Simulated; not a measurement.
# Hf2K2Ge2, PBE: a self-consistent calculation at fixed positions

Program: an electronic-structure code (development build), plane waves with its own PAW datasets. The cell is a known structure type with other elements put in, at an estimated volume. It was generated, and needn't be a real material.

## Input

Lengths are in Å, energies in eV and positions fractional. Keys for the starting density, mixing and convergence are left out.

```yaml
crystal:
  lattice:
    - [4.006097, 0.0, 0.0]
    - [0.0, 4.006097, 0.0]
    - [0.0, 0.0, 8.798921]
  atoms:
    - { symbol: Hf, position: [0.0, 0.5, 0.241] }
    - { symbol: Hf, position: [0.5, 0.0, 0.759] }
    - { symbol: K, position: [0.0, 0.5, 0.62] }
    - { symbol: K, position: [0.5, 0.0, 0.38] }
    - { symbol: Ge, position: [0.0, 0.0, 0.0] }
    - { symbol: Ge, position: [0.5, 0.5, 0.0] }
kpoints:
  mp_grid: { grid: [5, 5, 2], shift: [0.0, 0.0, 0.5] }
magnetization:
  spin_polarized: false
scf:
  occupations: { method: fermi_dirac, width: 0.0531 }
  lower_state_search: "off"
hamiltonian:
  pseudopotentials: { kind: paw }
  xc: pbe
basis:
  ecutwfc: 420
```

## Result

- Free energy: -43102.0447 eV per cell, -7183.6741 eV per atom (its zero depends on the PAW datasets)
- Energy extrapolated to zero smearing: -43102.0067 eV per cell
- Valence electrons: 98
- k-points at the start of the run: 6
- Spin: not polarised

Electrons near each atom are the smooth valence density's integral over a sphere (radii in Å: Hf 1.40, K 1.40, Ge 1.40). The spheres may overlap, only waves up to 11 Å⁻¹ are summed, and the values aren't ionic charges.

| Atom | Electrons |
|---|---|
| Hf 1 | 23.84 |
| Hf 2 | 23.84 |
| K 3 | 8.04 |
| K 4 | 8.04 |
| Ge 5 | 12.85 |
| Ge 6 | 12.85 |

Long-wave Fourier components of the smooth valence density, as its integral over the cell times exp(-iG·r), in electrons:

| h k l | d, Å | Re | Im |
|---|---|---|---|
| 0 0 1 | 8.799 | 17.4 | 0.00 |
| 0 0 2 | 4.399 | -17.9 | 0.00 |
| 0 1 1 | 3.646 | 0.00 | 30.7 |
| 0 1 -1 | 3.646 | 0.00 | -30.7 |
| 1 0 1 | 3.646 | 0.00 | -30.7 |
| 1 0 -1 | 3.646 | 0.00 | 30.7 |
| 0 1 2 | 2.962 | 0.00 | 13.9 |
| 0 1 -2 | 2.962 | 0.00 | -13.9 |
| 1 0 2 | 2.962 | 0.00 | -13.9 |
| 1 0 -2 | 2.962 | 0.00 | 13.9 |
| 0 0 3 | 2.933 | 19.3 | 0.00 |
| 1 1 0 | 2.833 | -24.0 | 0.00 |
| 1 -1 0 | 2.833 | -24.0 | 0.00 |
| 1 1 1 | 2.696 | 22.7 | 0.00 |

This state isn't known to be the ground state.
